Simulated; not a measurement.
# HHg, r2SCAN: a self-consistent calculation at fixed positions

Program: an electronic-structure code (development build), plane waves with its own PAW datasets. The system is an isolated atom, molecule or cluster in a periodic box.

## Input

Lengths are in Å, energies in eV and positions fractional. Keys for the starting density, mixing and convergence are left out.

```yaml
crystal:
  lattice:
    - [9.865931, 0.0, 0.0]
    - [0.0, 9.865931, 0.0]
    - [0.0, 0.0, 9.865931]
  atoms:
    - { symbol: H, position: [0.5, 0.5, 0.365274433], spin: 1.5 }
    - { symbol: Hg, position: [0.5, 0.5, 0.634725567], spin: 1.5 }
kpoints:
  mp_grid: { grid: [1, 1, 1], shift: [0.0, 0.0, 0.0] }
magnetization:
  spin_polarized: true
scf:
  occupations: { method: gaussian, width: 0.1553 }
hamiltonian:
  pseudopotentials: { kind: paw }
  xc: r2scan
basis:
  ecutwfc: 500
```

## Result

- Free energy: -13841.1243 eV per cell, -6920.5622 eV per atom (its zero depends on the PAW datasets)
- Energy extrapolated to zero smearing: -13841.1243 eV per cell
- Valence electrons: 21
- k-points at the start of the run: 1
- Spin: collinear
- Total spin moment of the cell: about 1.0 μB

Electrons near each atom are the smooth valence density's integral over a sphere (radii in Å: H 0.66, Hg 1.40). The spheres may overlap, only waves up to 11 Å⁻¹ are summed, and the values aren't ionic charges. The spin moments are the program's own, from other spheres that don't overlap.

| Atom | Electrons | Spin moment, μB |
|---|---|---|
| H 1 | 0.46 | 0.74 |
| Hg 2 | 18.48 | 0.04 |

Long-wave Fourier components of the smooth valence density, as its integral over the cell times exp(-iG·r), in electrons:

| h k l | d, Å | Re | Im |
|---|---|---|---|
| 0 0 1 | 9.866 | -13.3 | 13.5 |
| 0 1 0 | 9.866 | -20.0 | 0.00 |
| 1 0 0 | 9.866 | -20.0 | 0.00 |
| 0 1 1 | 6.976 | 12.6 | -12.9 |
| 0 1 -1 | 6.976 | 12.6 | 12.9 |
| 1 0 1 | 6.976 | 12.6 | -12.9 |
| 1 0 -1 | 6.976 | 12.6 | 12.9 |
| 1 1 0 | 6.976 | 19.1 | 0.00 |
| 1 -1 0 | 6.976 | 19.1 | 0.00 |
| 1 1 1 | 5.696 | -12.1 | 12.3 |
| 1 1 -1 | 5.696 | -12.1 | -12.3 |
| 1 -1 1 | 5.696 | -12.1 | 12.3 |
| 1 -1 -1 | 5.696 | -12.1 | -12.3 |
| 0 0 2 | 4.933 | -2.12 | -15.6 |

This state isn't known to be the ground state.
